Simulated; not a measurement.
# S2Au3Cs, r2SCAN: a self-consistent calculation at fixed positions

Program: an electronic-structure code (development build), plane waves with its own PAW datasets. The cell is strained, with displaced atoms. It was generated, and needn't be a real material.

## Input

Lengths are in Å, energies in eV and positions fractional. Keys for the starting density, mixing and convergence are left out.

```yaml
crystal:
  lattice:
    - [5.934438, -0.098532, 0.071057]
    - [-3.05255, 5.303298, 0.043299]
    - [0.058296, 0.074675, 5.24968]
  atoms:
    - { symbol: S, position: [0.657812, 0.340437, 0.291217] }
    - { symbol: S, position: [0.335565, 0.67214, 0.712794] }
    - { symbol: Au, position: [0.517855, 0.00391, 0.003209] }
    - { symbol: Au, position: [0.97644, 0.478483, 0.0124] }
    - { symbol: Au, position: [0.501571, 0.510876, 0.989434] }
    - { symbol: Cs, position: [0.008831, 0.018088, 0.501346] }
kpoints:
  mp_grid: { grid: [4, 4, 4], shift: [0.0, 0.0, 0.5] }
magnetization:
  spin_polarized: false
scf:
  occupations: { method: fermi_dirac }
  lower_state_search: "off"
hamiltonian:
  pseudopotentials: { kind: paw }
  xc: r2scan
basis:
  ecutwfc: 500
```

## Result

- Free energy: -46991.0014 eV per cell, -7831.8336 eV per atom (its zero depends on the PAW datasets)
- Energy extrapolated to zero smearing: -46991.0014 eV per cell
- Valence electrons: 78
- k-points at the start of the run: 32
- Spin: not polarised

Electrons near each atom are the smooth valence density's integral over a sphere (radii in Å: S 1.32, Au 1.40, Cs 1.40). The spheres may overlap, only waves up to 11 Å⁻¹ are summed, and the values aren't ionic charges.

| Atom | Electrons |
|---|---|
| S 1 | 5.71 |
| S 2 | 5.59 |
| Au 3 | 17.96 |
| Au 4 | 18.13 |
| Au 5 | 18.04 |
| Cs 6 | 6.68 |

Long-wave Fourier components of the smooth valence density, as the integral over the cell of the density times exp(-iG·r), in electrons:

| h k l | d, Å | Re | Im |
|---|---|---|---|
| 0 1 0 | 5.250 | -14.6 | -1.96 |
| 0 0 1 | 5.247 | 39.7 | -0.43 |
| 1 -1 0 | 5.239 | -14.3 | 2.23 |
| 1 0 0 | 5.092 | -15.0 | 3.85 |
| 0 1 1 | 3.768 | -23.1 | -0.60 |
| 1 0 1 | 3.720 | -11.2 | 2.33 |
| 1 -1 1 | 3.719 | -23.1 | 3.63 |
| 1 -1 -1 | 3.696 | -11.1 | -0.21 |
| 0 1 -1 | 3.657 | -10.7 | -0.87 |
| 1 0 -1 | 3.592 | -22.2 | 5.33 |
| 1 -2 0 | 3.059 | -3.60 | -1.16 |
| 1 1 0 | 2.971 | -3.21 | -3.16 |
| 2 -1 0 | 2.965 | -3.80 | -4.32 |
| 1 -2 -1 | 2.659 | -13.9 | -1.14 |

This state isn't known to be the ground state.
